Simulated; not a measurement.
# In3Rh3Dy3, PBE: a self-consistent calculation at fixed positions

Program: an electronic-structure code (development build), plane waves with its own PAW datasets. The cell is strained, with displaced atoms. It was generated, and needn't be a real material.

## Input

Lengths are in Å, energies in eV and positions fractional. Keys for the starting density, mixing and convergence are left out.

```yaml
crystal:
  lattice:
    - [7.411689, 0.028493, 0.055603]
    - [-3.681169, 6.411199, -0.123144]
    - [0.028888, -0.057198, 3.813501]
  atoms:
    - { symbol: In, position: [0.24354, 0.995354, 0.987439] }
    - { symbol: In, position: [0.752342, 0.742899, 0.986601] }
    - { symbol: In, position: [0.003938, 0.251909, 0.014708] }
    - { symbol: Rh, position: [0.000665, 0.008455, 0.510348] }
    - { symbol: Rh, position: [0.333167, 0.66038, 0.989127] }
    - { symbol: Rh, position: [0.661858, 0.335835, 0.993874] }
    - { symbol: Dy, position: [0.577922, 0.994698, 0.491768] }
    - { symbol: Dy, position: [0.415977, 0.417412, 0.493627] }
    - { symbol: Dy, position: [0.991245, 0.574984, 0.515097] }
kpoints:
  mp_grid: { grid: [3, 3, 5], shift: [0.5, 0.5, 0.5] }
magnetization:
  spin_polarized: false
scf:
  occupations: { method: methfessel_paxton, width: 0.1915 }
  lower_state_search: "off"
hamiltonian:
  pseudopotentials: { kind: paw }
  xc: pbe
basis:
  ecutwfc: 420
```

## Result

- Free energy: -67811.9195 eV per cell, -7534.6577 eV per atom (its zero depends on the PAW datasets)
- Energy extrapolated to zero smearing: -67811.7922 eV per cell
- Valence electrons: 150
- k-points at the start of the run: 23
- Spin: not polarised

Electrons near each atom are the smooth valence density's integral over a sphere (radii in Å: In 1.40, Rh 1.40, Dy 1.40). The spheres may overlap, only waves up to 11 Å⁻¹ are summed, and the values aren't ionic charges.

| Atom | Electrons |
|---|---|
| In 1 | 11.69 |
| In 2 | 11.69 |
| In 3 | 11.73 |
| Rh 4 | 16.49 |
| Rh 5 | 16.31 |
| Rh 6 | 16.32 |
| Dy 7 | 17.98 |
| Dy 8 | 18.03 |
| Dy 9 | 18.00 |

Long-wave Fourier components of the smooth valence density, as its integral over the cell times exp(-iG·r), in electrons:

| h k l | d, Å | Re | Im |
|---|---|---|---|
| 1 0 0 | 6.442 | -1.69 | -0.20 |
| 0 1 0 | 6.423 | -3.55 | -0.84 |
| 1 -1 0 | 6.397 | -0.27 | 0.13 |
| 0 0 1 | 3.812 | -4.16 | 2.89 |
| 1 1 0 | 3.721 | 9.94 | 6.63 |
| 2 -1 0 | 3.705 | 12.7 | -9.22 |
| 1 -2 0 | 3.695 | 10.3 | 10.1 |
| 0 1 -1 | 3.322 | -3.29 | 1.48 |
| 1 -1 1 | 3.316 | -2.08 | -1.40 |
| 1 0 -1 | 3.283 | -4.96 | -2.36 |
| 1 0 1 | 3.278 | -4.49 | 1.17 |
| 0 1 1 | 3.236 | -8.23 | 0.20 |
| 1 -1 -1 | 3.235 | -6.18 | -1.04 |
| 2 0 0 | 3.221 | 19.8 | 0.76 |

This state isn't known to be the ground state.
